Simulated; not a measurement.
# P4Nb4Zr4, a composed functional: a self-consistent calculation at fixed positions

Program: an electronic-structure code (development build), plane waves with its own PAW datasets. The cell is a slab in vacuum. It was generated, and needn't be a real material.

## Input

Lengths are in Å, energies in eV and positions fractional. Keys for the starting density, mixing and convergence are left out.

```yaml
crystal:
  lattice:
    - [6.87978, 0.0, 0.0]
    - [-0.261963, -8.420995, 0.0]
    - [0.0, 0.0, 18.84318554]
  atoms:
    - { symbol: P, position: [0.265517, 0.643457, 0.45464002] }
    - { symbol: P, position: [0.253892, 0.143623, 0.54584287] }
    - { symbol: P, position: [0.766915, 0.857954, 0.4535511] }
    - { symbol: P, position: [0.743763, 0.364921, 0.54477482] }
    - { symbol: Nb, position: [0.143066, 0.950957, 0.45624174] }
    - { symbol: Nb, position: [0.366654, 0.440865, 0.54890854] }
    - { symbol: Nb, position: [0.642378, 0.566065, 0.45553272] }
    - { symbol: Nb, position: [0.861197, 0.061063, 0.54463775] }
    - { symbol: Zr, position: [0.039435, 0.327521, 0.45264865] }
    - { symbol: Zr, position: [0.477988, 0.828958, 0.5443156] }
    - { symbol: Zr, position: [0.545067, 0.167695, 0.45109146] }
    - { symbol: Zr, position: [0.970425, 0.674818, 0.5450928] }
kpoints:
  mp_grid: { grid: [3, 2, 1], shift: [0.0, 0.5, 0.0] }
magnetization:
  spin_polarized: false
scf:
  occupations: { method: fermi_dirac }
  lower_state_search: "off"
hamiltonian:
  pseudopotentials: { kind: paw }
  xc: { exchange: r2scan, correlation: pbe }
efield:
  axis: 3
  dipole_correction: true
basis:
  ecutwfc: 500
```

## Result

- Free energy: -38063.0451 eV per cell, -3171.9204 eV per atom (its zero depends on the PAW datasets)
- Energy extrapolated to zero smearing: -38062.8416 eV per cell
- Valence electrons: 120
- k-points at the start of the run: 3
- Spin: not polarised

Electrons near each atom are the smooth valence density's integral over a sphere (radii in Å: P 1.39, Nb 1.40, Zr 1.40). The spheres may overlap, only waves up to 11 Å⁻¹ are summed, and the values aren't ionic charges.

| Atom | Electrons |
|---|---|
| P 1 | 4.66 |
| P 2 | 4.71 |
| P 3 | 4.76 |
| P 4 | 4.69 |
| Nb 5 | 11.31 |
| Nb 6 | 11.24 |
| Nb 7 | 11.31 |
| Nb 8 | 11.29 |
| Zr 9 | 9.86 |
| Zr 10 | 9.91 |
| Zr 11 | 9.87 |
| Zr 12 | 9.90 |

Long-wave Fourier components of the smooth valence density, as the integral over the cell of the density times exp(-iG·r), in electrons:

| h k l | d, Å | Re | Im |
|---|---|---|---|
| 0 0 1 | 18.843 | -113 | -0.11 |
| 0 0 2 | 9.422 | 92.7 | 0.18 |
| 0 1 0 | 8.421 | 0.75 | -0.03 |
| 0 1 1 | 7.688 | -2.85 | -0.62 |
| 0 1 -1 | 7.688 | 1.25 | 0.41 |
| 1 0 0 | 6.877 | -0.56 | 1.05 |
| 1 0 1 | 6.460 | 0.66 | -1.27 |
| 1 0 -1 | 6.460 | 0.25 | -0.80 |
| 0 0 3 | 6.281 | -65.4 | -0.19 |
| 0 1 2 | 6.279 | 4.64 | 1.36 |
| 0 1 -2 | 6.279 | -2.83 | -0.41 |
| 1 0 2 | 5.554 | -0.47 | 1.41 |
| 1 0 -2 | 5.554 | 0.14 | 0.58 |
| 1 -1 0 | 5.409 | 9.16 | 0.82 |

This state isn't known to be the ground state.
